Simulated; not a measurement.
# Zr6In2, a composed functional: a self-consistent calculation at fixed positions

Program: an electronic-structure code (development build), plane waves with its own PAW datasets. The cell is strained, with displaced atoms. It was generated, and needn't be a real material.

## Input

Lengths are in Å, energies in eV and positions fractional. Keys for the starting density, mixing and convergence are left out.

```yaml
crystal:
  lattice:
    - [8.67727, -0.029931, -0.039548]
    - [-0.014966, 4.405181, 0.001643]
    - [-0.019774, 0.001643, 4.351707]
  atoms:
    - { symbol: Zr, position: [0.993187, 0.541992, 0.503683] }
    - { symbol: Zr, position: [0.4991, 0.494838, 0.503964] }
    - { symbol: Zr, position: [0.249932, 0.011713, 0.506585] }
    - { symbol: Zr, position: [0.750771, 0.999244, 0.517343] }
    - { symbol: Zr, position: [0.247526, 0.500547, 0.015249] }
    - { symbol: Zr, position: [0.748445, 0.49545, 0.988737] }
    - { symbol: In, position: [0.991634, 0.999159, 0.013965] }
    - { symbol: In, position: [0.508154, 0.99105, 0.983524] }
kpoints:
  mp_grid: { grid: [2, 4, 4], shift: [0.0, 0.0, 0.0] }
magnetization:
  spin_polarized: false
scf:
  occupations: { method: fermi_dirac }
  lower_state_search: "off"
hamiltonian:
  pseudopotentials: { kind: paw }
  xc: { exchange: { rpw86: 0.87, pbe: 0.13 }, correlation: pbe }
basis:
  ecutwfc: 420
```

## Result

- Free energy: -36588.2970 eV per cell, -4573.5371 eV per atom (its zero depends on the PAW datasets)
- Energy extrapolated to zero smearing: -36588.1722 eV per cell
- Valence electrons: 98
- k-points at the start of the run: 20
- Spin: not polarised

Electrons near each atom are the smooth valence density's integral over a sphere (radii in Å: Zr 1.40, In 1.40). The spheres may overlap, only waves up to 11 Å⁻¹ are summed, and the values aren't ionic charges.

| Atom | Electrons |
|---|---|
| Zr 1 | 10.21 |
| Zr 2 | 10.19 |
| Zr 3 | 10.16 |
| Zr 4 | 10.23 |
| Zr 5 | 10.16 |
| Zr 6 | 10.23 |
| In 7 | 11.79 |
| In 8 | 11.78 |

Long-wave Fourier components of the smooth valence density, as its integral over the cell times exp(-iG·r), in electrons:

| h k l | d, Å | Re | Im |
|---|---|---|---|
| 1 0 0 | 8.677 | 0.11 | 1.66 |
| 0 1 0 | 4.405 | 3.11 | 1.76 |
| 0 0 1 | 4.352 | 2.76 | 1.63 |
| 2 0 0 | 4.338 | 2.73 | 0.49 |
| 1 -1 0 | 3.939 | 0.76 | -1.12 |
| 1 1 0 | 3.917 | -0.19 | 2.52 |
| 1 0 -1 | 3.904 | 1.85 | 2.52 |
| 1 0 1 | 3.876 | -1.80 | -1.07 |
| 2 -1 0 | 3.102 | 3.66 | -2.64 |
| 0 1 1 | 3.097 | 3.17 | 0.23 |
| 0 1 -1 | 3.095 | 3.26 | -1.56 |
| 2 0 -1 | 3.086 | 3.17 | -0.57 |
| 2 1 0 | 3.080 | 3.47 | 2.24 |
| 2 0 1 | 3.058 | 3.42 | -1.28 |

This state isn't known to be the ground state.
